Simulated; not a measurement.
# Li4Cl4O8, PBE: a self-consistent calculation at fixed positions

Program: an electronic-structure code (development build), plane waves with its own PAW datasets. The cell is strained, with displaced atoms. It was generated, and needn't be a real material.

## Input

Lengths are in Å, energies in eV and positions fractional. Keys for the starting density, mixing and convergence are left out.

```yaml
crystal:
  lattice:
    - [4.800095, 0.000613, -0.008734]
    - [0.000613, 4.785582, 0.002606]
    - [-0.019046, 0.005684, 10.444313]
  atoms:
    - { symbol: Li, position: [0.243608, 0.740943, 0.247173] }
    - { symbol: Li, position: [0.781233, 0.233343, 0.744181] }
    - { symbol: Li, position: [0.725294, 0.222849, 0.24617] }
    - { symbol: Li, position: [0.250377, 0.766847, 0.749989] }
    - { symbol: Cl, position: [0.743063, 0.774848, 0.078898] }
    - { symbol: Cl, position: [0.763005, 0.783652, 0.560009] }
    - { symbol: Cl, position: [0.255088, 0.249612, 0.433668] }
    - { symbol: Cl, position: [0.244284, 0.235473, 0.928238] }
    - { symbol: O, position: [0.554225, 0.541132, 0.163163] }
    - { symbol: O, position: [0.942865, 0.543419, 0.656715] }
    - { symbol: O, position: [0.923583, 0.963564, 0.154403] }
    - { symbol: O, position: [0.552342, 0.943936, 0.651327] }
    - { symbol: O, position: [0.062979, 0.444847, 0.330086] }
    - { symbol: O, position: [0.441892, 0.447143, 0.836421] }
    - { symbol: O, position: [0.421122, 0.057442, 0.348456] }
    - { symbol: O, position: [0.059017, 0.064077, 0.847697] }
kpoints:
  mp_grid: { grid: [4, 4, 2], shift: [0.0, 0.5, 0.5] }
magnetization:
  spin_polarized: false
scf:
  occupations: { method: fermi_dirac }
  lower_state_search: "off"
hamiltonian:
  pseudopotentials: { kind: paw }
  xc: pbe
basis:
  ecutwfc: 420
```

## Result

- Free energy: -9666.7483 eV per cell, -604.1718 eV per atom (its zero depends on the PAW datasets)
- Energy extrapolated to zero smearing: -9666.7483 eV per cell
- Valence electrons: 88
- k-points at the start of the run: 16
- Spin: not polarised

Electrons near each atom are the smooth valence density's integral over a sphere (radii in Å: Li 1.40, Cl 1.28, O 0.95). The spheres may overlap, only waves up to 11 Å⁻¹ are summed, and the values aren't ionic charges.

| Atom | Electrons |
|---|---|
| Li 1 | 3.46 |
| Li 2 | 3.50 |
| Li 3 | 3.67 |
| Li 4 | 3.36 |
| Cl 5 | 7.42 |
| Cl 6 | 6.83 |
| Cl 7 | 7.24 |
| Cl 8 | 7.44 |
| O 9 | 5.65 |
| O 10 | 5.58 |
| O 11 | 5.93 |
| O 12 | 5.75 |
| O 13 | 5.64 |
| O 14 | 5.63 |
| O 15 | 5.88 |
| O 16 | 5.96 |

Long-wave Fourier components of the smooth valence density, as its integral over the cell times exp(-iG·r), in electrons:

| h k l | d, Å | Re | Im |
|---|---|---|---|
| 0 0 1 | 10.444 | -0.51 | -0.79 |
| 0 0 2 | 5.222 | -13.3 | -0.72 |
| 1 0 0 | 4.800 | 0.21 | -0.68 |
| 0 1 0 | 4.786 | 2.54 | -1.84 |
| 1 0 -1 | 4.367 | -0.11 | -0.37 |
| 1 0 1 | 4.356 | 1.09 | 1.23 |
| 0 1 1 | 4.352 | 0.26 | -0.26 |
| 0 1 -1 | 4.349 | -0.18 | -1.00 |
| 1 0 -2 | 3.540 | -25.8 | 0.30 |
| 0 1 2 | 3.530 | 25.6 | 0.13 |
| 1 0 2 | 3.528 | 25.4 | 0.53 |
| 0 1 -2 | 3.526 | -19.7 | 1.13 |
| 0 0 3 | 3.481 | -1.85 | 1.12 |
| 1 1 0 | 3.389 | -11.3 | 0.77 |

This state isn't known to be the ground state.
